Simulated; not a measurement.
# Zn2Co4N8, r2SCAN: a self-consistent calculation at fixed positions

Program: an electronic-structure code (development build), plane waves with its own PAW datasets. The cell is a known structure type with other elements put in, at an estimated volume. It was generated, and needn't be a real material.

## Input

Lengths are in Å, energies in eV and positions fractional. Keys for the starting density, mixing and convergence are left out.

```yaml
crystal:
  lattice:
    - [0.0, 3.9549018, 3.9549018]
    - [3.9549018, 0.0, 3.9549018]
    - [3.9549018, 3.9549018, 0.0]
  atoms:
    - { symbol: Zn, position: [0.125, 0.125, 0.125] }
    - { symbol: Zn, position: [0.875, 0.875, 0.875] }
    - { symbol: Co, position: [0.5, 0.5, 0.5] }
    - { symbol: Co, position: [0.0, 0.5, 0.5] }
    - { symbol: Co, position: [0.5, 0.5, 0.0] }
    - { symbol: Co, position: [0.5, 0.0, 0.5] }
    - { symbol: "N", position: [0.2639, 0.2639, 0.2639] }
    - { symbol: "N", position: [0.2917, 0.7361, 0.7361] }
    - { symbol: "N", position: [0.2639, 0.2639, 0.7083] }
    - { symbol: "N", position: [0.7361, 0.2917, 0.7361] }
    - { symbol: "N", position: [0.7083, 0.2639, 0.2639] }
    - { symbol: "N", position: [0.7361, 0.7361, 0.7361] }
    - { symbol: "N", position: [0.2639, 0.7083, 0.2639] }
    - { symbol: "N", position: [0.7361, 0.7361, 0.2917] }
kpoints:
  mp_grid: { grid: [4, 4, 4], shift: [0.0, 0.0, 0.0] }
magnetization:
  spin_polarized: false
scf:
  occupations: { method: fermi_dirac, width: 0.0644 }
  lower_state_search: "off"
hamiltonian:
  pseudopotentials: { kind: paw }
  xc: r2scan
basis:
  ecutwfc: 500
```

## Result

- Free energy: -30249.0901 eV per cell, -2160.6493 eV per atom (its zero depends on the PAW datasets)
- Energy extrapolated to zero smearing: -30249.0194 eV per cell
- Valence electrons: 132
- k-points at the start of the run: 8
- Spin: not polarised

Electrons near each atom are the smooth valence density's integral over a sphere (radii in Å: Zn 1.40, Co 1.39, N 1.02). The spheres may overlap, only waves up to 11 Å⁻¹ are summed, and the values aren't ionic charges.

| Atom | Electrons |
|---|---|
| Zn 1 | 12.35 |
| Zn 2 | 12.35 |
| Co 3 | 18.49 |
| Co 4 | 18.49 |
| Co 5 | 18.49 |
| Co 6 | 18.49 |
| N 7 | 4.98 |
| N 8 | 4.98 |
| N 9 | 4.98 |
| N 10 | 4.98 |
| N 11 | 4.98 |
| N 12 | 4.98 |
| N 13 | 4.98 |
| N 14 | 4.98 |

Long-wave Fourier components of the smooth valence density, as its integral over the cell times exp(-iG·r), in electrons:

| h k l | d, Å | Re | Im |
|---|---|---|---|
| 0 0 1 | 4.567 | -19.4 | 0.00 |
| 0 1 0 | 4.567 | -19.4 | 0.00 |
| 1 0 0 | 4.567 | -19.4 | 0.00 |
| 1 1 1 | 4.567 | 19.4 | 0.00 |
| 0 1 -1 | 2.796 | 16.8 | 0.00 |
| 1 0 -1 | 2.796 | 16.8 | 0.00 |
| 1 1 2 | 2.796 | -16.8 | 0.00 |
| 1 -1 0 | 2.796 | 16.8 | 0.00 |
| 1 2 1 | 2.796 | -16.8 | 0.00 |
| 2 1 1 | 2.796 | -16.8 | 0.00 |
| 0 1 2 | 2.385 | -31.2 | 0.00 |
| 0 2 1 | 2.385 | -31.2 | 0.00 |
| 1 0 2 | 2.385 | -31.2 | 0.00 |
| 1 1 -1 | 2.385 | 31.2 | 0.00 |

This state isn't known to be the ground state.
